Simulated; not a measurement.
# I2Zn2O8H2, PBE: a self-consistent calculation at fixed positions

Program: an electronic-structure code (development build), plane waves with its own PAW datasets. The cell matches entry 7019641 of the Crystallography Open Database, at 1.015 times its volume per atom.

## Input

Lengths are in Å, energies in eV and positions fractional. Keys for the starting density, mixing and convergence are left out.

```yaml
crystal:
  lattice:
    - [4.699705, 0.0, 0.0]
    - [2.349852, -5.647243, 0.0]
    - [0.00211, 0.0, -6.361941]
  atoms:
    - { symbol: I, position: [0.77094, 0.38992, 0.6449] }
    - { symbol: I, position: [0.16086, 0.61008, 0.1449] }
    - { symbol: Zn, position: [0.4641, 0.0024, 0.8962] }
    - { symbol: Zn, position: [0.4665, 0.9976, 0.3962] }
    - { symbol: O, position: [0.7014, 0.1132, 0.6455] }
    - { symbol: O, position: [0.8146, 0.8868, 0.1455] }
    - { symbol: O, position: [0.0416, 0.3128, 0.4301] }
    - { symbol: O, position: [0.3544, 0.6872, 0.9301] }
    - { symbol: O, position: [0.5753, 0.3174, 0.4285] }
    - { symbol: O, position: [0.8927, 0.6826, 0.9285] }
    - { symbol: O, position: [0.2081, 0.1758, 0.1468] }
    - { symbol: O, position: [0.3839, 0.8242, 0.6468] }
    - { symbol: H, position: [0.035, 0.33, 0.14] }
    - { symbol: H, position: [0.365, 0.67, 0.64] }
kpoints:
  mp_grid: { grid: [4, 3, 3], shift: [0.0, 0.5, 0.0] }
magnetization:
  spin_polarized: false
scf:
  occupations: { method: fermi_dirac }
  lower_state_search: "off"
hamiltonian:
  pseudopotentials: { kind: paw }
  xc: pbe
basis:
  ecutwfc: 420
```

## Result

- Free energy: -26211.3844 eV per cell, -1872.2417 eV per atom (its zero depends on the PAW datasets)
- Energy extrapolated to zero smearing: -26211.3135 eV per cell
- Valence electrons: 108
- k-points at the start of the run: 19
- Spin: not polarised

Electrons near each atom are the smooth valence density's integral over a sphere (radii in Å: I 1.40, Zn 1.40, O 0.95, H 0.66). The spheres may overlap, only waves up to 11 Å⁻¹ are summed, and the values aren't ionic charges.

| Atom | Electrons |
|---|---|
| I 1 | 16.17 |
| I 2 | 16.17 |
| Zn 3 | 11.33 |
| Zn 4 | 11.33 |
| O 5 | 5.73 |
| O 6 | 5.73 |
| O 7 | 5.77 |
| O 8 | 5.77 |
| O 9 | 5.77 |
| O 10 | 5.77 |
| O 11 | 5.82 |
| O 12 | 5.82 |
| H 13 | 1.05 |
| H 14 | 1.05 |

Long-wave Fourier components of the smooth valence density, as its integral over the cell times exp(-iG·r), in electrons:

| h k l | d, Å | Re | Im |
|---|---|---|---|
| 0 1 0 | 5.647 | 3.22 | 0.00 |
| 1 0 0 | 4.339 | -11.2 | -1.72 |
| 1 1 0 | 4.339 | -11.2 | -1.72 |
| 0 1 1 | 4.223 | 1.33 | 24.5 |
| 0 1 -1 | 4.223 | -1.33 | 24.5 |
| 1 0 1 | 3.585 | -7.74 | -25.8 |
| 1 1 1 | 3.585 | 7.74 | 25.8 |
| 1 0 -1 | 3.584 | 25.5 | -4.50 |
| 1 1 -1 | 3.584 | -25.5 | 4.50 |
| 0 0 2 | 3.181 | 5.93 | -7.93 |
| 1 -1 0 | 2.938 | -34.1 | -1.63 |
| 1 2 0 | 2.938 | -34.1 | -1.63 |
| 0 2 0 | 2.824 | 3.84 | 0.00 |
| 0 1 2 | 2.772 | 0.96 | 14.6 |

This state isn't known to be the ground state.
